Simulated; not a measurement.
# PbOYb3, PBE: a self-consistent calculation at fixed positions

Program: an electronic-structure code (development build), plane waves with its own PAW datasets. The cell is strained, with displaced atoms. It was generated, and needn't be a real material.

## Input

Lengths are in Å, energies in eV and positions fractional. Keys for the starting density, mixing and convergence are left out.

```yaml
crystal:
  lattice:
    - [4.741959, 0.041114, 0.021866]
    - [0.041114, 4.875117, -0.014603]
    - [0.021866, -0.014603, 4.764568]
  atoms:
    - { symbol: Pb, position: [0.92602, 0.010707, 0.003967] }
    - { symbol: O, position: [0.474115, 0.565889, 0.533353] }
    - { symbol: Yb, position: [0.008218, 0.528205, 0.545035] }
    - { symbol: Yb, position: [0.432368, 0.042676, 0.484024] }
    - { symbol: Yb, position: [0.454836, 0.519144, 0.987606] }
kpoints:
  mp_grid: { grid: [4, 4, 4], shift: [0.5, 0.0, 0.0] }
magnetization:
  spin_polarized: false
scf:
  occupations: { method: fermi_dirac }
  lower_state_search: "off"
hamiltonian:
  pseudopotentials: { kind: paw }
  xc: pbe
basis:
  ecutwfc: 420
```

## Result

- Free energy: -53863.0741 eV per cell, -10772.6148 eV per atom (its zero depends on the PAW datasets)
- Energy extrapolated to zero smearing: -53863.0029 eV per cell
- Valence electrons: 92
- k-points at the start of the run: 32
- Spin: not polarised

Electrons near each atom are the smooth valence density's integral over a sphere (radii in Å: Pb 1.40, O 0.95, Yb 1.40). The spheres may overlap, only waves up to 11 Å⁻¹ are summed, and the values aren't ionic charges.

| Atom | Electrons |
|---|---|
| Pb 1 | 12.21 |
| O 2 | 5.70 |
| Yb 3 | 22.23 |
| Yb 4 | 22.16 |
| Yb 5 | 22.23 |

Long-wave Fourier components of the smooth valence density, as its integral over the cell times exp(-iG·r), in electrons:

| h k l | d, Å | Re | Im |
|---|---|---|---|
| 0 1 0 | 4.875 | -14.6 | 2.06 |
| 0 0 1 | 4.764 | -13.8 | 6.05 |
| 1 0 0 | 4.741 | -13.2 | -11.1 |
| 1 1 0 | 3.428 | -4.69 | 6.26 |
| 0 1 -1 | 3.418 | -2.98 | 10.4 |
| 0 1 1 | 3.397 | -6.84 | -7.75 |
| 1 0 1 | 3.376 | -5.38 | 11.7 |
| 1 -1 0 | 3.370 | -3.50 | 0.40 |
| 1 0 -1 | 3.345 | -5.77 | 3.69 |
| 1 1 1 | 2.786 | 46.7 | 4.47 |
| 1 1 -1 | 2.780 | 49.0 | 6.06 |
| 1 -1 1 | 2.765 | 42.3 | 17.7 |
| 1 -1 -1 | 2.737 | 44.6 | 20.4 |
| 0 2 0 | 2.437 | 48.0 | -19.3 |

This state isn't known to be the ground state.
